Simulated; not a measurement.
# Sc6OsPb2, r2SCAN: a self-consistent calculation at fixed positions

Program: an electronic-structure code (development build), plane waves with its own PAW datasets. The cell is a known structure type with other elements put in, then strained and with its atoms displaced. It was generated, and needn't be a real material.

## Input

Lengths are in Å, energies in eV and positions fractional. Keys for the starting density, mixing and convergence are left out.

```yaml
crystal:
  lattice:
    - [3.863589, 6.722605, -0.019609]
    - [-3.88323, 6.733945, -0.002275]
    - [-0.00862, -0.006283, 3.845912]
  atoms:
    - { symbol: Sc, position: [0.261048, 0.762789, 0.004421] }
    - { symbol: Sc, position: [0.752632, 0.996439, 0.074348] }
    - { symbol: Sc, position: [0.007456, 0.234518, 0.007519] }
    - { symbol: Sc, position: [0.607282, 0.400197, 0.540194] }
    - { symbol: Sc, position: [0.378137, 0.000694, 0.493549] }
    - { symbol: Sc, position: [0.989694, 0.624902, 0.499389] }
    - { symbol: Os, position: [0.003406, 0.978757, 0.489195] }
    - { symbol: Pb, position: [0.358735, 0.3093, 0.03194] }
    - { symbol: Pb, position: [0.681207, 0.702023, 0.025512] }
kpoints:
  mp_grid: { grid: [3, 3, 5], shift: [0.0, 0.0, 0.5] }
magnetization:
  spin_polarized: false
scf:
  occupations: { method: fermi_dirac }
  lower_state_search: "off"
hamiltonian:
  pseudopotentials: { kind: paw }
  xc: r2scan
basis:
  ecutwfc: 500
```

## Result

- Free energy: -48086.2179 eV per cell, -5342.9131 eV per atom (its zero depends on the PAW datasets)
- Energy extrapolated to zero smearing: -48086.0840 eV per cell
- Valence electrons: 110
- k-points at the start of the run: 23
- Spin: not polarised

Electrons near each atom are the smooth valence density's integral over a sphere (radii in Å: Sc 1.40, Os 1.40, Pb 1.40). The spheres may overlap, only waves up to 11 Å⁻¹ are summed, and the values aren't ionic charges.

| Atom | Electrons |
|---|---|
| Sc 1 | 9.62 |
| Sc 2 | 9.84 |
| Sc 3 | 9.52 |
| Sc 4 | 9.37 |
| Sc 5 | 9.53 |
| Sc 6 | 9.50 |
| Os 7 | 15.00 |
| Pb 8 | 12.34 |
| Pb 9 | 12.43 |

Long-wave Fourier components of the smooth valence density, as its integral over the cell times exp(-iG·r), in electrons:

| h k l | d, Å | Re | Im |
|---|---|---|---|
| 1 1 0 | 6.728 | 4.50 | 1.90 |
| 0 1 0 | 6.722 | 12.5 | 3.55 |
| 1 0 0 | 6.705 | 5.76 | 0.84 |
| 1 2 0 | 3.887 | 11.2 | -3.79 |
| 2 1 0 | 3.877 | 8.72 | -2.00 |
| 1 -1 0 | 3.873 | 15.0 | -6.71 |
| 0 0 1 | 3.846 | 6.63 | -6.67 |
| 2 2 0 | 3.364 | 7.27 | 0.04 |
| 0 2 0 | 3.361 | -1.05 | 3.34 |
| 2 0 0 | 3.353 | 4.57 | 3.01 |
| 1 0 -1 | 3.344 | -10.7 | 1.15 |
| 1 1 -1 | 3.344 | -13.0 | -3.57 |
| 0 1 1 | 3.341 | -3.98 | -6.38 |
| 0 1 -1 | 3.335 | -5.52 | 2.61 |

This state isn't known to be the ground state.
